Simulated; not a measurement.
# Cu2O6C2H4, r2SCAN: a self-consistent calculation at fixed positions

Program: an electronic-structure code (development build), plane waves with its own PAW datasets. The cell is strained, with displaced atoms. It was generated, and needn't be a real material.

## Input

Lengths are in Å, energies in eV and positions fractional. Keys for the starting density, mixing and convergence are left out.

```yaml
crystal:
  lattice:
    - [3.24238, 0.008534, -0.025384]
    - [0.015559, 5.776932, -0.036142]
    - [-1.530837, -0.047049, 7.000925]
  atoms:
    - { symbol: Cu, position: [0.48531, 0.502114, 0.501998] }
    - { symbol: Cu, position: [0.493183, 0.998773, 0.493385] }
    - { symbol: O, position: [0.086824, 0.754772, 0.450436] }
    - { symbol: O, position: [0.897812, 0.258695, 0.558894] }
    - { symbol: O, position: [0.439501, 0.442213, 0.225773] }
    - { symbol: O, position: [0.615828, 0.939384, 0.777532] }
    - { symbol: O, position: [0.578655, 0.560078, 0.771585] }
    - { symbol: O, position: [0.439539, 0.054937, 0.226714] }
    - { symbol: C, position: [0.426515, 0.264373, 0.149554] }
    - { symbol: C, position: [0.610344, 0.745099, 0.845144] }
    - { symbol: H, position: [0.398694, 0.239613, 0.009687] }
    - { symbol: H, position: [0.617483, 0.763521, 0.998777] }
    - { symbol: H, position: [0.040853, 0.754809, 0.312364] }
    - { symbol: H, position: [0.975059, 0.242109, 0.671885] }
kpoints:
  mp_grid: { grid: [6, 3, 3], shift: [0.0, 0.5, 0.0] }
magnetization:
  spin_polarized: false
scf:
  occupations: { method: fermi_dirac }
  lower_state_search: "off"
hamiltonian:
  pseudopotentials: { kind: paw }
  xc: r2scan
basis:
  ecutwfc: 500
```

## Result

- Free energy: -17235.0865 eV per cell, -1231.0776 eV per atom (its zero depends on the PAW datasets)
- Energy extrapolated to zero smearing: -17234.9762 eV per cell
- Valence electrons: 86
- k-points at the start of the run: 28
- Spin: not polarised

Electrons near each atom are the smooth valence density's integral over a sphere (radii in Å: Cu 1.40, O 0.95, C 1.06, H 0.66). The spheres may overlap, only waves up to 11 Å⁻¹ are summed, and the values aren't ionic charges.

| Atom | Electrons |
|---|---|
| Cu 1 | 19.12 |
| Cu 2 | 19.03 |
| O 3 | 5.88 |
| O 4 | 6.04 |
| O 5 | 6.16 |
| O 6 | 6.03 |
| O 7 | 6.13 |
| O 8 | 5.90 |
| C 9 | 5.91 |
| C 10 | 6.06 |
| H 11 | 1.01 |
| H 12 | 0.87 |
| H 13 | 1.06 |
| H 14 | 1.62 |

Long-wave Fourier components of the smooth valence density, as its integral over the cell times exp(-iG·r), in electrons:

| h k l | d, Å | Re | Im |
|---|---|---|---|
| 0 0 1 | 6.988 | -37.9 | -0.22 |
| 0 1 0 | 5.777 | -0.23 | 0.62 |
| 0 1 -1 | 4.480 | 7.60 | 0.65 |
| 0 1 1 | 4.426 | -7.15 | -1.39 |
| 0 0 2 | 3.494 | 19.1 | 0.31 |
| 1 0 0 | 3.162 | -41.6 | 0.68 |
| 1 0 -1 | 3.155 | 28.6 | 0.44 |
| 0 1 -2 | 3.006 | 12.5 | -2.03 |
| 0 1 2 | 2.974 | -12.3 | 2.47 |
| 0 2 0 | 2.888 | 26.6 | 0.95 |
| 1 1 -1 | 2.778 | -17.2 | -0.26 |
| 1 1 0 | 2.777 | -0.22 | 1.61 |
| 1 -1 0 | 2.771 | 1.44 | 0.96 |
| 1 -1 -1 | 2.760 | 18.7 | -2.50 |

This state isn't known to be the ground state.
